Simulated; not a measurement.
# Nd4SiGe5Li4, PBE: a self-consistent calculation at fixed positions

Program: an electronic-structure code (development build), plane waves with its own PAW datasets. The cell is a crystal's, with a point defect. It was generated, and needn't be a real material.

## Input

Lengths are in Å, energies in eV and positions fractional. Keys for the starting density, mixing and convergence are left out.

```yaml
crystal:
  lattice:
    - [4.392057, -0.086314, -0.081317]
    - [2.378114, -9.160377, -0.166865]
    - [0.126705, -0.093217, -6.738321]
  atoms:
    - { symbol: Nd, position: [0.363472, 0.106243, 0.718002] }
    - { symbol: Nd, position: [0.533603, 0.912491, 0.233877] }
    - { symbol: Nd, position: [0.722683, 0.695616, 0.701642] }
    - { symbol: Nd, position: [0.330811, 0.327623, 0.268922] }
    - { symbol: Si, position: [0.089807, 0.893977, 0.950995] }
    - { symbol: Ge, position: [0.970703, 0.12964, 0.4245] }
    - { symbol: Ge, position: [0.871015, 0.150257, 0.045152] }
    - { symbol: Ge, position: [0.031976, 0.905892, 0.561276] }
    - { symbol: Ge, position: [0.258247, 0.446123, 0.745292] }
    - { symbol: Ge, position: [0.674949, 0.576508, 0.245047] }
    - { symbol: Li, position: [0.219265, 0.612883, 0.446111] }
    - { symbol: Li, position: [0.805044, 0.385042, 0.957966] }
    - { symbol: Li, position: [0.79667, 0.383462, 0.5251] }
    - { symbol: Li, position: [0.255094, 0.61386, 0.0363] }
kpoints:
  mp_grid: { grid: [4, 2, 3], shift: [0.0, 0.5, 0.0] }
magnetization:
  spin_polarized: false
scf:
  occupations: { method: fermi_dirac }
  lower_state_search: "off"
hamiltonian:
  pseudopotentials: { kind: paw }
  xc: pbe
basis:
  ecutwfc: 420
```

## Result

- Free energy: -52253.5865 eV per cell, -3732.3990 eV per atom (its zero depends on the PAW datasets)
- Energy extrapolated to zero smearing: -52252.4122 eV per cell
- Valence electrons: 142
- k-points at the start of the run: 12
- Spin: not polarised

Electrons near each atom are the smooth valence density's integral over a sphere (radii in Å: Nd 1.40, Si 1.40, Ge 1.40, Li 1.40). The spheres may overlap, only waves up to 11 Å⁻¹ are summed, and the values aren't ionic charges.

| Atom | Electrons |
|---|---|
| Nd 1 | 11.65 |
| Nd 2 | 11.58 |
| Nd 3 | 11.57 |
| Nd 4 | 11.61 |
| Si 5 | 3.37 |
| Ge 6 | 13.41 |
| Ge 7 | 13.12 |
| Ge 8 | 13.28 |
| Ge 9 | 13.00 |
| Ge 10 | 13.04 |
| Li 11 | 3.12 |
| Li 12 | 3.13 |
| Li 13 | 3.10 |
| Li 14 | 3.03 |

Long-wave Fourier components of the smooth valence density, as its integral over the cell times exp(-iG·r), in electrons:

| h k l | d, Å | Re | Im |
|---|---|---|---|
| 0 1 0 | 9.109 | 8.53 | -9.70 |
| 0 0 1 | 6.733 | -14.0 | -4.71 |
| 0 1 1 | 5.485 | -12.6 | -6.97 |
| 0 1 -1 | 5.347 | -1.61 | -4.82 |
| 0 2 0 | 4.555 | 11.5 | -10.8 |
| 1 1 0 | 4.303 | 3.36 | -6.36 |
| 1 0 0 | 4.228 | 6.96 | 1.43 |
| 0 2 1 | 3.820 | -6.41 | -3.58 |
| 0 2 -1 | 3.727 | -0.66 | -7.14 |
| 1 1 1 | 3.697 | -16.1 | -8.45 |
| 1 0 1 | 3.628 | 5.59 | 14.5 |
| 1 2 0 | 3.624 | 18.7 | -15.6 |
| 1 1 -1 | 3.559 | 13.5 | 8.63 |
| 1 0 -1 | 3.535 | -25.4 | -0.08 |

This state isn't known to be the ground state.
